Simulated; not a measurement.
# Li4Cr2Cl8, PBE: a self-consistent calculation at fixed positions

Program: an electronic-structure code (development build), plane waves with its own PAW datasets. The cell is disordered. It was generated, and needn't be a real material.

## Input

Lengths are in Å, energies in eV and positions fractional. Keys for the starting density, mixing and convergence are left out.

```yaml
crystal:
  lattice:
    - [7.367812, 0.09625, 0.148303]
    - [0.659348, 6.973894, -0.009121]
    - [-1.45238, 0.730852, 5.959956]
  atoms:
    - { symbol: Li, position: [0.828414, 0.517502, 0.335469] }
    - { symbol: Li, position: [0.787913, 0.848817, 0.924912] }
    - { symbol: Li, position: [0.489663, 0.568614, 0.534954] }
    - { symbol: Li, position: [0.316202, 0.311152, 0.064573] }
    - { symbol: Cr, position: [0.159883, 0.860637, 0.264134] }
    - { symbol: Cr, position: [0.207899, 0.722122, 0.803452] }
    - { symbol: Cl, position: [0.840254, 0.157754, 0.175664] }
    - { symbol: Cl, position: [0.814088, 0.455584, 0.876482] }
    - { symbol: Cl, position: [0.616702, 0.19327, 0.454595] }
    - { symbol: Cl, position: [0.856204, 0.876462, 0.494203] }
    - { symbol: Cl, position: [0.531827, 0.912193, 0.207121] }
    - { symbol: Cl, position: [0.163729, 0.231433, 0.441124] }
    - { symbol: Cl, position: [0.965397, 0.147855, 0.738069] }
    - { symbol: Cl, position: [0.421837, 0.046805, 0.780252] }
kpoints:
  mp_grid: { grid: [3, 3, 3], shift: [0.5, 0.5, 0.5] }
magnetization:
  spin_polarized: false
scf:
  occupations: { method: fermi_dirac, width: 0.0234 }
  lower_state_search: "off"
hamiltonian:
  pseudopotentials: { kind: paw }
  xc: pbe
basis:
  ecutwfc: 420
```

## Result

- Free energy: -16205.4863 eV per cell, -1157.5347 eV per atom (its zero depends on the PAW datasets)
- Energy extrapolated to zero smearing: -16205.4546 eV per cell
- Valence electrons: 96
- k-points at the start of the run: 14
- Spin: not polarised

Electrons near each atom are the smooth valence density's integral over a sphere (radii in Å: Li 1.40, Cr 1.40, Cl 1.28). The spheres may overlap, only waves up to 11 Å⁻¹ are summed, and the values aren't ionic charges.

| Atom | Electrons |
|---|---|
| Li 1 | 2.28 |
| Li 2 | 2.38 |
| Li 3 | 2.32 |
| Li 4 | 2.27 |
| Cr 5 | 12.59 |
| Cr 6 | 12.59 |
| Cl 7 | 6.16 |
| Cl 8 | 6.15 |
| Cl 9 | 6.18 |
| Cl 10 | 6.16 |
| Cl 11 | 6.14 |
| Cl 12 | 6.14 |
| Cl 13 | 6.14 |
| Cl 14 | 6.11 |

Long-wave Fourier components of the smooth valence density, as its integral over the cell times exp(-iG·r), in electrons:

| h k l | d, Å | Re | Im |
|---|---|---|---|
| 1 0 0 | 7.137 | 11.2 | -6.54 |
| 0 1 0 | 6.914 | 21.2 | 5.24 |
| 0 0 1 | 5.990 | -4.19 | -1.10 |
| 1 1 0 | 5.327 | 15.8 | -0.65 |
| 1 0 -1 | 5.205 | -3.29 | -2.14 |
| 0 1 1 | 4.825 | -5.61 | -4.61 |
| 1 -1 0 | 4.670 | -15.3 | -6.52 |
| 0 1 -1 | 4.279 | -2.78 | 14.8 |
| 1 -1 -1 | 4.178 | -8.16 | 4.84 |
| 1 0 1 | 4.149 | 2.73 | -1.21 |
| 1 1 -1 | 4.140 | 1.07 | -3.74 |
| 1 1 1 | 3.838 | -0.74 | -4.34 |
| 2 0 0 | 3.569 | -12.5 | -3.57 |
| 0 2 0 | 3.457 | -11.6 | 3.99 |

This state isn't known to be the ground state.
